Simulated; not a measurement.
# FeSnCu2S4, PBEsol: a self-consistent calculation at fixed positions

Program: an electronic-structure code (development build), plane waves with its own PAW datasets. The cell is strained, with displaced atoms. It was generated, and needn't be a real material.

## Input

Lengths are in Å, energies in eV and positions fractional. Keys for the starting density, mixing and convergence are left out.

```yaml
crystal:
  lattice:
    - [-0.003152, 5.355955, -0.003275]
    - [5.360295, -0.003152, 0.00612]
    - [2.672561, 2.679618, -5.255751]
  atoms:
    - { symbol: Fe, position: [0.00059, 0.978131, 0.020273], spin: 4, spin_axis: [0.41265, 0.41374, -0.8115] }
    - { symbol: Sn, position: [0.524033, 0.526158, 0.989727] }
    - { symbol: Cu, position: [0.260851, 0.755299, 0.482666], spin: -1, spin_axis: [0.41265, 0.41374, -0.8115] }
    - { symbol: Cu, position: [0.733057, 0.267033, 0.481274], spin: 1, spin_axis: [0.41265, 0.41374, -0.8115] }
    - { symbol: S, position: [0.384738, 0.361382, 0.747955] }
    - { symbol: S, position: [0.637596, 0.108818, 0.261014] }
    - { symbol: S, position: [0.896829, 0.87399, 0.717606] }
    - { symbol: S, position: [0.117405, 0.610075, 0.278137] }
kpoints:
  mp_grid: { grid: [4, 4, 4], shift: [0.5, 0.0, 0.0] }
magnetization:
  noncollinear: true
  spin_orbit: false
scf:
  occupations: { method: fermi_dirac }
hamiltonian:
  pseudopotentials: { kind: paw }
  xc: pbesol
basis:
  ecutwfc: 420
```

## Result

- Free energy: -27117.8251 eV per cell, -3389.7281 eV per atom (its zero depends on the PAW datasets)
- Energy extrapolated to zero smearing: -27117.7771 eV per cell
- Valence electrons: 92
- k-points at the start of the run: 32
- Spin: spinor wavefunctions
- Total spin moment of the cell: about (1.6, 1.6, -3.2) μB

Electrons near each atom are the smooth valence density's integral over a sphere (radii in Å: Fe 1.40, Sn 1.40, Cu 1.40, S 1.32). The spheres may overlap, only waves up to 11 Å⁻¹ are summed, and the values aren't ionic charges. The spin moments are the program's own, under a smooth weight round each atom that overlaps its neighbours', so an atom can show some of a neighbour's spin and they needn't add up to the total.

| Atom | Electrons | Spin moment (x, y, z), μB |
|---|---|---|
| Fe 1 | 15.50 | 1.23, 1.23, -2.41 |
| Sn 2 | 12.56 | 0.01, 0.01, -0.01 |
| Cu 3 | 18.98 | 0.04, 0.04, -0.09 |
| Cu 4 | 18.98 | 0.04, 0.04, -0.09 |
| S 5 | 5.48 | 0.04, 0.04, -0.08 |
| S 6 | 5.58 | 0.05, 0.05, -0.09 |
| S 7 | 5.56 | 0.03, 0.03, -0.06 |
| S 8 | 5.59 | 0.04, 0.04, -0.08 |

Long-wave Fourier components of the smooth valence density, as the integral over the cell of the density times exp(-iG·r), in electrons:

| h k l | d, Å | Re | Im |
|---|---|---|---|
| 0 0 1 | 5.257 | -11.1 | -4.96 |
| 0 1 0 | 4.780 | 1.94 | 3.51 |
| 1 0 1 | 4.775 | 5.59 | -0.88 |
| 0 1 1 | 4.771 | 4.11 | 0.47 |
| 1 0 0 | 4.770 | 0.67 | 1.64 |
| 1 -1 0 | 3.791 | -9.34 | -4.71 |
| 1 1 1 | 3.787 | -9.78 | -4.98 |
| 1 -1 1 | 3.079 | 49.4 | 14.2 |
| 1 1 0 | 3.074 | 48.4 | 8.38 |
| 1 1 2 | 3.071 | 48.4 | -8.51 |
| 1 -1 -1 | 3.071 | 47.6 | -11.9 |
| 0 1 -1 | 2.937 | 4.00 | 3.95 |
| 1 0 2 | 2.934 | 0.97 | -3.76 |
| 1 0 -1 | 2.931 | 4.82 | 2.86 |

This state isn't known to be the ground state.
